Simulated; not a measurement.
# Be2H8Na2, r2SCAN: a self-consistent calculation at fixed positions

Program: an electronic-structure code (development build), plane waves with its own PAW datasets. The cell is a known structure type with other elements put in, at an estimated volume. It was generated, and needn't be a real material.

## Input

Lengths are in Å, energies in eV and positions fractional. Keys for the starting density, mixing and convergence are left out.

```yaml
crystal:
  lattice:
    - [0.0, 4.840613, 0.0]
    - [4.840613, 0.0, 0.0]
    - [2.420307, 2.420307, -5.369298]
  atoms:
    - { symbol: Be, position: [0.875, 0.625, 0.75] }
    - { symbol: Be, position: [0.125, 0.375, 0.25] }
    - { symbol: H, position: [0.6526, 0.3104, 0.9116] }
    - { symbol: H, position: [0.8104, 0.4358, 0.4116] }
    - { symbol: H, position: [0.9358, 0.778, 0.9116] }
    - { symbol: H, position: [0.278, 0.1526, 0.4116] }
    - { symbol: H, position: [0.3474, 0.6896, 0.0884] }
    - { symbol: H, position: [0.1896, 0.5642, 0.5884] }
    - { symbol: H, position: [0.0642, 0.222, 0.0884] }
    - { symbol: H, position: [0.722, 0.8474, 0.5884] }
    - { symbol: Na, position: [0.375, 0.125, 0.75] }
    - { symbol: Na, position: [0.625, 0.875, 0.25] }
kpoints:
  mp_grid: { grid: [4, 4, 4], shift: [0.0, 0.0, 0.5] }
magnetization:
  spin_polarized: false
scf:
  occupations: { method: methfessel_paxton, width: 0.0176 }
  lower_state_search: "off"
hamiltonian:
  pseudopotentials: { kind: paw }
  xc: r2scan
basis:
  ecutwfc: 500
```

## Result

- Free energy: -3287.3742 eV per cell, -273.9479 eV per atom (its zero depends on the PAW datasets)
- Energy extrapolated to zero smearing: -3287.3741 eV per cell
- Valence electrons: 30
- k-points at the start of the run: 12
- Spin: not polarised

Electrons near each atom are the smooth valence density's integral over a sphere (radii in Å: Be 1.31, H 0.66, Na 1.40). The spheres may overlap, only waves up to 11 Å⁻¹ are summed, and the values aren't ionic charges.

| Atom | Electrons |
|---|---|
| Be 1 | 1.88 |
| Be 2 | 1.88 |
| H 3 | 0.62 |
| H 4 | 0.62 |
| H 5 | 0.62 |
| H 6 | 0.62 |
| H 7 | 0.62 |
| H 8 | 0.62 |
| H 9 | 0.62 |
| H 10 | 0.62 |
| Na 11 | 8.25 |
| Na 12 | 8.25 |

Long-wave Fourier components of the smooth valence density, as its integral over the cell times exp(-iG·r), in electrons:

| h k l | d, Å | Re | Im |
|---|---|---|---|
| 0 1 0 | 4.413 | 8.18 | 0.00 |
| 0 1 1 | 4.413 | 8.18 | 0.00 |
| 1 0 0 | 4.413 | -8.18 | 0.00 |
| 1 0 1 | 4.413 | 8.18 | 0.00 |
| 1 1 0 | 2.886 | -14.1 | 0.00 |
| 1 1 2 | 2.886 | 14.1 | 0.00 |
| 1 -1 1 | 2.886 | 14.1 | 0.00 |
| 1 -1 -1 | 2.886 | -14.1 | 0.00 |
| 0 1 2 | 2.878 | -7.53 | 0.00 |
| 0 1 -1 | 2.878 | -7.53 | 0.00 |
| 1 0 2 | 2.878 | 7.53 | 0.00 |
| 1 0 -1 | 2.878 | -7.53 | 0.00 |
| 0 0 2 | 2.685 | -11.3 | 0.00 |
| 0 2 1 | 2.420 | 9.74 | 0.00 |

This state isn't known to be the ground state.
